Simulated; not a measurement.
# CSiH4, revPBE: a self-consistent calculation at fixed positions

Program: an electronic-structure code (development build), plane waves with its own PAW datasets. The system is an isolated atom, molecule or cluster in a periodic box.

## Input

Lengths are in Å, energies in eV and positions fractional. Keys for the starting density, mixing and convergence are left out.

```yaml
crystal:
  lattice:
    - [12.534932, 0.0, 0.0]
    - [0.0, 13.302757, 0.0]
    - [0.0, 0.0, 12.699696]
  atoms:
    - { symbol: C, position: [0.540221196, 0.460872606, 0.445288116] }
    - { symbol: Si, position: [0.477602811, 0.515563385, 0.539998525] }
    - { symbol: H, position: [0.531294506, 0.38077345, 0.434412357] }
    - { symbol: H, position: [0.595902342, 0.494413108, 0.39885496] }
    - { symbol: H, position: [0.502704524, 0.61922655, 0.560404063] }
    - { symbol: H, position: [0.404097658, 0.462529618, 0.60114504] }
kpoints:
  mp_grid: { grid: [1, 1, 1], shift: [0.0, 0.0, 0.0] }
magnetization:
  spin_polarized: false
scf:
  occupations: { method: fermi_dirac }
  lower_state_search: "off"
hamiltonian:
  pseudopotentials: { kind: paw }
  xc: revpbe
basis:
  ecutwfc: 420
```

## Result

- Free energy: -952.0801 eV per cell, -158.6800 eV per atom (its zero depends on the PAW datasets)
- Energy extrapolated to zero smearing: -952.0801 eV per cell
- Valence electrons: 12
- k-points at the start of the run: 1
- Spin: not polarised

Electrons near each atom are the smooth valence density's integral over a sphere (radii in Å: C 1.06, Si 1.40, H 0.66). The spheres may overlap, only waves up to 11 Å⁻¹ are summed, and the values aren't ionic charges.

| Atom | Electrons |
|---|---|
| C 1 | 4.47 |
| Si 2 | 4.45 |
| H 3 | 0.87 |
| H 4 | 0.96 |
| H 5 | 0.75 |
| H 6 | 0.77 |

Long-wave Fourier components of the smooth valence density, as its integral over the cell times exp(-iG·r), in electrons:

| h k l | d, Å | Re | Im |
|---|---|---|---|
| 0 1 0 | 13.303 | -10.9 | -0.87 |
| 0 0 1 | 12.700 | -10.6 | -0.47 |
| 1 0 0 | 12.535 | -11.0 | 0.69 |
| 0 1 1 | 9.186 | 8.86 | 1.23 |
| 0 1 -1 | 9.186 | 10.4 | 0.29 |
| 1 1 0 | 9.123 | 10.2 | 0.15 |
| 1 -1 0 | 9.123 | 9.63 | -1.38 |
| 1 0 1 | 8.921 | 10.9 | -0.19 |
| 1 0 -1 | 8.921 | 8.66 | -1.10 |
| 1 1 1 | 7.409 | -9.38 | -0.74 |
| 1 1 -1 | 7.409 | -8.82 | 0.58 |
| 1 -1 1 | 7.409 | -10.3 | 0.99 |
| 1 -1 -1 | 7.409 | -6.75 | 1.50 |
| 0 2 0 | 6.651 | 8.10 | 1.66 |

This state isn't known to be the ground state.
